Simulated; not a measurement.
# CoSmNi2Te2Zn, r2SCAN: a self-consistent calculation at fixed positions

Program: an electronic-structure code (development build), plane waves with its own PAW datasets. The cell is a stack of two films. It was generated, and needn't be a real material.

## Input

Lengths are in Å, energies in eV and positions fractional. Keys for the starting density, mixing and convergence are left out.

```yaml
crystal:
  lattice:
    - [3.656667, 0.038906, 0.040401]
    - [0.038906, 3.498359, -0.025116]
    - [0.140787, -0.087523, 11.945681]
  atoms:
    - { symbol: Co, position: [0.094568, 0.087442, 0.199268] }
    - { symbol: Sm, position: [0.598721, 0.592252, 0.063634] }
    - { symbol: Ni, position: [0.984417, 0.469509, 0.369556] }
    - { symbol: Ni, position: [0.522909, 0.007486, 0.696056] }
    - { symbol: Te, position: [0.512996, 0.472823, 0.552419] }
    - { symbol: Te, position: [0.035778, 0.000223, 0.54234] }
    - { symbol: Zn, position: [0.072214, 0.482896, 0.864342] }
kpoints:
  mp_grid: { grid: [5, 5, 2], shift: [0.0, 0.0, 0.0] }
magnetization:
  spin_polarized: true
scf:
  occupations: { method: fermi_dirac }
hamiltonian:
  pseudopotentials: { kind: paw }
  xc: r2scan
basis:
  ecutwfc: 500
```

## Result

- Free energy: -42385.3817 eV per cell, -6055.0545 eV per atom (its zero depends on the PAW datasets)
- Energy extrapolated to zero smearing: -42385.2839 eV per cell
- Valence electrons: 113
- k-points at the start of the run: 26
- Spin: collinear
- Total spin moment of the cell: about 4.3 μB

Electrons near each atom are the smooth valence density's integral over a sphere (radii in Å: Co 1.39, Sm 1.40, Ni 1.38, Te 1.40, Zn 1.40). The spheres may overlap, only waves up to 11 Å⁻¹ are summed, and the values aren't ionic charges. The spin moments are the program's own, from other spheres that don't overlap.

| Atom | Electrons | Spin moment, μB |
|---|---|---|
| Co 1 | 16.16 | -1.94 |
| Sm 2 | 13.77 | 5.72 |
| Ni 3 | 17.37 | -0.24 |
| Ni 4 | 17.71 | 0.03 |
| Te 5 | 14.89 | 0.00 |
| Te 6 | 14.85 | 0.00 |
| Zn 7 | 10.95 | 0.02 |

Long-wave Fourier components of the smooth valence density, as its integral over the cell times exp(-iG·r), in electrons:

| h k l | d, Å | Re | Im |
|---|---|---|---|
| 0 0 1 | 11.942 | -20.3 | -0.22 |
| 0 0 2 | 5.971 | 3.59 | -17.2 |
| 0 0 3 | 3.981 | -5.13 | 3.44 |
| 1 0 0 | 3.655 | 11.2 | -3.77 |
| 1 0 1 | 3.518 | -6.01 | -26.2 |
| 0 1 0 | 3.498 | -5.50 | -7.88 |
| 1 0 -1 | 3.473 | -0.97 | 26.2 |
| 0 1 -1 | 3.370 | -0.65 | -3.20 |
| 0 1 1 | 3.343 | -9.82 | 14.7 |
| 1 0 2 | 3.150 | -1.77 | 37.3 |
| 1 0 -2 | 3.086 | -6.69 | -23.1 |
| 0 1 -2 | 3.038 | -23.3 | 38.9 |
| 0 1 2 | 2.998 | -19.9 | -22.4 |
| 0 0 4 | 2.986 | -8.69 | -4.58 |

This state isn't known to be the ground state. An open f shell has many self-consistent states, and a run often ends in a higher one.
